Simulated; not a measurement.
# W2C2, PBE with spin-orbit coupling: a self-consistent calculation at fixed positions

Program: an electronic-structure code (development build), plane waves with its own PAW datasets. The cell is strained, with displaced atoms. It was generated, and needn't be a real material.

## Input

Lengths are in Å, energies in eV and positions fractional. Keys for the starting density, mixing and convergence are left out.

```yaml
crystal:
  lattice:
    - [1.378226, 2.419219, -0.003711]
    - [-1.440587, 2.451039, 2.771803]
    - [1.483736, -2.48432, 2.823406]
  atoms:
    - { symbol: W, position: [0.999297, 0.000622, 0.991178], spin: 1, spin_axis: [0.367, -0.61449, 0.69836] }
    - { symbol: W, position: [0.995875, 0.490927, 0.498982], spin: 1, spin_axis: [0.367, -0.61449, 0.69836] }
    - { symbol: C, position: [0.665552, 0.091071, 0.410201] }
    - { symbol: C, position: [0.663803, 0.593447, 0.940219] }
kpoints:
  mp_grid: { grid: [7, 5, 5], shift: [0.0, 0.5, 0.0] }
magnetization:
  noncollinear: true
  spin_orbit: true
scf:
  occupations: { method: cold, width: 0.1302 }
hamiltonian:
  pseudopotentials: { kind: paw_fr }
  xc: pbe
basis:
  ecutwfc: 420
```

## Result

- Free energy: -21320.7340 eV per cell, -5330.1835 eV per atom (its zero depends on the PAW datasets)
- Energy extrapolated to zero smearing: -21320.7342 eV per cell
- Valence electrons: 36
- k-points at the start of the run: 175
- Spin: spinor wavefunctions, with every site's spin moment under 0.01 μB

Electrons near each atom are the smooth valence density's integral over a sphere (radii in Å: W 1.40, C 1.06). The spheres may overlap, only waves up to 11 Å⁻¹ are summed, and the values aren't ionic charges.

| Atom | Electrons |
|---|---|
| W 1 | 13.33 |
| W 2 | 13.27 |
| C 3 | 4.26 |
| C 4 | 4.26 |

Long-wave Fourier components of the smooth valence density, as its integral over the cell times exp(-iG·r), in electrons:

| h k l | d, Å | Re | Im |
|---|---|---|---|
| 0 0 1 | 3.757 | 0.24 | -0.04 |
| 0 1 0 | 3.686 | 0.04 | -0.51 |
| 0 1 1 | 2.797 | 9.10 | 1.31 |
| 1 0 -1 | 2.495 | -0.40 | -0.43 |
| 0 1 -1 | 2.492 | 9.60 | 3.19 |
| 1 1 0 | 2.490 | 0.01 | -0.48 |
| 1 1 -1 | 2.442 | 9.30 | -3.01 |
| 1 0 0 | 2.419 | 9.10 | 3.22 |
| 0 0 2 | 1.879 | 8.03 | 2.14 |
| 1 0 -2 | 1.850 | 7.28 | 1.58 |
| 0 2 0 | 1.843 | 7.22 | -1.55 |
| 1 1 1 | 1.836 | 7.19 | -1.39 |
| 1 2 0 | 1.829 | 7.48 | 2.04 |
| 1 -1 -1 | 1.823 | 7.47 | -1.82 |

This state isn't known to be the ground state.
